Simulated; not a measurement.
# Cl6K2Ti, r2SCAN: a self-consistent calculation at fixed positions

Program: an electronic-structure code (development build), plane waves with its own PAW datasets. The cell is strained, with displaced atoms. It was generated, and needn't be a real material.

## Input

Lengths are in Å, energies in eV and positions fractional. Keys for the starting density, mixing and convergence are left out.

```yaml
crystal:
  lattice:
    - [0.082277, 4.973973, 5.06544]
    - [4.928447, 0.073648, 5.074069]
    - [4.971304, 5.02546, 0.030791]
  atoms:
    - { symbol: Cl, position: [0.757512, 0.258006, 0.213155] }
    - { symbol: Cl, position: [0.242364, 0.777222, 0.210963] }
    - { symbol: Cl, position: [0.241937, 0.739743, 0.774254] }
    - { symbol: Cl, position: [0.75956, 0.197515, 0.778155] }
    - { symbol: Cl, position: [0.245474, 0.265873, 0.746707] }
    - { symbol: Cl, position: [0.72346, 0.751502, 0.262401] }
    - { symbol: K, position: [0.264475, 0.250185, 0.258422] }
    - { symbol: K, position: [0.752217, 0.735618, 0.764329] }
    - { symbol: Ti, position: [0.979301, 0.031993, 0.010361] }
kpoints:
  mp_grid: { grid: [3, 3, 3], shift: [0.5, 0.5, 0.0] }
magnetization:
  spin_polarized: false
scf:
  occupations: { method: cold, width: 0.1656 }
  lower_state_search: "off"
hamiltonian:
  pseudopotentials: { kind: paw }
  xc: r2scan
basis:
  ecutwfc: 500
```

## Result

- Free energy: -12108.2177 eV per cell, -1345.3575 eV per atom (its zero depends on the PAW datasets)
- Energy extrapolated to zero smearing: -12108.2177 eV per cell
- Valence electrons: 72
- k-points at the start of the run: 14
- Spin: not polarised

Electrons near each atom are the smooth valence density's integral over a sphere (radii in Å: Cl 1.28, K 1.40, Ti 1.40). The spheres may overlap, only waves up to 11 Å⁻¹ are summed, and the values aren't ionic charges.

| Atom | Electrons |
|---|---|
| Cl 1 | 6.32 |
| Cl 2 | 6.24 |
| Cl 3 | 6.20 |
| Cl 4 | 6.24 |
| Cl 5 | 6.19 |
| Cl 6 | 6.18 |
| K 7 | 7.78 |
| K 8 | 7.78 |
| Ti 9 | 11.00 |

Long-wave Fourier components of the smooth valence density, as its integral over the cell times exp(-iG·r), in electrons:

| h k l | d, Å | Re | Im |
|---|---|---|---|
| 1 1 1 | 5.816 | 11.3 | -1.13 |
| 0 0 1 | 5.769 | 14.3 | -0.35 |
| 0 1 0 | 5.701 | 10.7 | -1.51 |
| 1 0 0 | 5.687 | 9.67 | 1.09 |
| 1 1 0 | 5.054 | 6.39 | -0.15 |
| 1 0 1 | 4.962 | 7.09 | 3.23 |
| 0 1 1 | 4.907 | 6.35 | -2.33 |
| 2 1 1 | 3.548 | 10.7 | -2.99 |
| 1 2 1 | 3.535 | 9.86 | -1.71 |
| 1 1 2 | 3.534 | 11.2 | -5.36 |
| 0 1 -1 | 3.533 | 11.3 | -0.13 |
| 1 0 -1 | 3.507 | 10.8 | 0.68 |
| 1 -1 0 | 3.446 | 10.5 | 3.47 |
| 2 2 1 | 3.052 | 5.40 | -1.52 |

This state isn't known to be the ground state.
